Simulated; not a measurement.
# K2Au2S2, PBEsol: a self-consistent calculation at fixed positions

Program: an electronic-structure code (development build), plane waves with its own PAW datasets. The cell is strained, with displaced atoms. It was generated, and needn't be a real material.

## Input

Lengths are in Å, energies in eV and positions fractional. Keys for the starting density, mixing and convergence are left out.

```yaml
crystal:
  lattice:
    - [3.255478, 4.033766, -0.024386]
    - [3.228027, -4.011721, -0.009219]
    - [0.034756, 0.012597, -6.751911]
  atoms:
    - { symbol: K, position: [0.324417, 0.629316, 0.761647] }
    - { symbol: K, position: [0.654577, 0.331272, 0.255557] }
    - { symbol: Au, position: [0.995414, 0.003339, 0.008932] }
    - { symbol: Au, position: [0.008824, 0.987513, 0.511443] }
    - { symbol: S, position: [0.823692, 0.206137, 0.705866] }
    - { symbol: S, position: [0.227746, 0.799892, 0.254736] }
kpoints:
  mp_grid: { grid: [4, 4, 3], shift: [0.0, 0.0, 0.5] }
magnetization:
  spin_polarized: false
scf:
  occupations: { method: fermi_dirac, width: 0.0715 }
  lower_state_search: "off"
hamiltonian:
  pseudopotentials: { kind: paw }
  xc: pbesol
basis:
  ecutwfc: 420
```

## Result

- Free energy: -30819.5199 eV per cell, -5136.5866 eV per atom (its zero depends on the PAW datasets)
- Energy extrapolated to zero smearing: -30819.5199 eV per cell
- Valence electrons: 68
- k-points at the start of the run: 26
- Spin: not polarised

Electrons near each atom are the smooth valence density's integral over a sphere (radii in Å: K 1.40, Au 1.40, S 1.32). The spheres may overlap, only waves up to 11 Å⁻¹ are summed, and the values aren't ionic charges.

| Atom | Electrons |
|---|---|
| K 1 | 7.83 |
| K 2 | 7.83 |
| Au 3 | 17.78 |
| Au 4 | 18.13 |
| S 5 | 5.59 |
| S 6 | 5.32 |

Long-wave Fourier components of the smooth valence density, as the integral over the cell of the density times exp(-iG·r), in electrons:

| h k l | d, Å | Re | Im |
|---|---|---|---|
| 0 0 1 | 6.752 | -1.26 | 0.04 |
| 1 0 0 | 5.065 | 27.3 | -1.35 |
| 0 1 0 | 5.031 | 26.1 | -0.17 |
| 1 0 1 | 4.072 | 3.16 | 1.85 |
| 0 1 1 | 4.045 | -3.29 | -1.17 |
| 1 0 -1 | 4.032 | -4.19 | -2.29 |
| 0 1 -1 | 4.023 | 2.41 | 1.20 |
| 1 -1 0 | 4.023 | 17.2 | 0.01 |
| 1 -1 1 | 3.461 | -12.8 | 3.84 |
| 1 -1 -1 | 3.450 | 14.4 | 1.01 |
| 0 0 2 | 3.376 | 8.52 | -3.62 |
| 1 1 0 | 3.242 | 40.9 | 1.37 |
| 1 1 1 | 2.934 | -1.46 | -0.04 |
| 1 1 -1 | 2.910 | 0.47 | 0.15 |

This state isn't known to be the ground state.
